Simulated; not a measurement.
# Co3SmB2, PBE: a self-consistent calculation at fixed positions

Program: an electronic-structure code (development build), plane waves with its own PAW datasets. The cell matches entry 1510623 of the Crystallography Open Database, at 1.048 times its volume per atom.

## Input

Lengths are in Å, energies in eV and positions fractional. Keys for the starting density, mixing and convergence are left out.

```yaml
crystal:
  lattice:
    - [5.15968657, 0.0, 0.0]
    - [-2.57984329, 4.46841657, 0.0]
    - [0.0, 0.0, 3.07915141]
  atoms:
    - { symbol: Co, position: [0.5, 0.0, 0.5] }
    - { symbol: Co, position: [0.5, 0.5, 0.5] }
    - { symbol: Co, position: [0.0, 0.5, 0.5] }
    - { symbol: Sm, position: [0.0, 0.0, 0.0] }
    - { symbol: B, position: [0.3333, 0.6667, 0.0] }
    - { symbol: B, position: [0.6666, 0.3333, 0.0] }
kpoints:
  mp_grid: { grid: [4, 4, 6], shift: [0.0, 0.0, 0.0] }
magnetization:
  spin_polarized: true
scf:
  occupations: { method: tetrahedron }
hamiltonian:
  pseudopotentials: { kind: paw }
  xc: pbe
basis:
  ecutwfc: 420
```

## Result

- Free energy: -23936.7088 eV per cell, -3989.4515 eV per atom (its zero depends on the PAW datasets)
- Valence electrons: 73
- k-points at the start of the run: 52 (the crystal's symmetry wasn't imposed)
- Spin: collinear
- Total spin moment of the cell: about 4.5 μB

Electrons near each atom are the smooth valence density's integral over a sphere (radii in Å: Co 1.39, Sm 1.40, B 1.15). The spheres may overlap, only waves up to 11 Å⁻¹ are summed, and the values aren't ionic charges. The spin moments are the program's own, from other spheres that don't overlap.

| Atom | Electrons | Spin moment, μB |
|---|---|---|
| Co 1 | 17.12 | -0.41 |
| Co 2 | 17.12 | -0.44 |
| Co 3 | 17.12 | -0.41 |
| Sm 4 | 13.87 | 5.41 |
| B 5 | 2.84 | 0.01 |
| B 6 | 2.84 | 0.01 |

Long-wave Fourier components of the smooth valence density, as its integral over the cell times exp(-iG·r), in electrons:

| h k l | d, Å | Re | Im |
|---|---|---|---|
| 1 -1 0 | 4.468 | -5.06 | 0.00 |
| 1 0 0 | 4.468 | -5.05 | 0.00 |
| 0 1 0 | 4.468 | -5.05 | 0.00 |
| 0 0 1 | 3.079 | -26.5 | 0.00 |
| 2 -1 0 | 2.580 | -2.24 | 0.00 |
| 1 -2 0 | 2.580 | -2.24 | 0.00 |
| 1 1 0 | 2.580 | -2.24 | 0.00 |
| 1 -1 1 | 2.535 | 17.7 | 0.00 |
| 1 -1 -1 | 2.535 | 17.7 | 0.00 |
| 1 0 1 | 2.535 | 17.7 | 0.00 |
| 1 0 -1 | 2.535 | 17.7 | 0.00 |
| 0 1 1 | 2.535 | 17.7 | 0.00 |
| 0 1 -1 | 2.535 | 17.7 | 0.00 |
| 2 -2 0 | 2.234 | 36.6 | 0.00 |

This state isn't known to be the ground state. An open f shell has many self-consistent states, and a run often ends in a higher one.
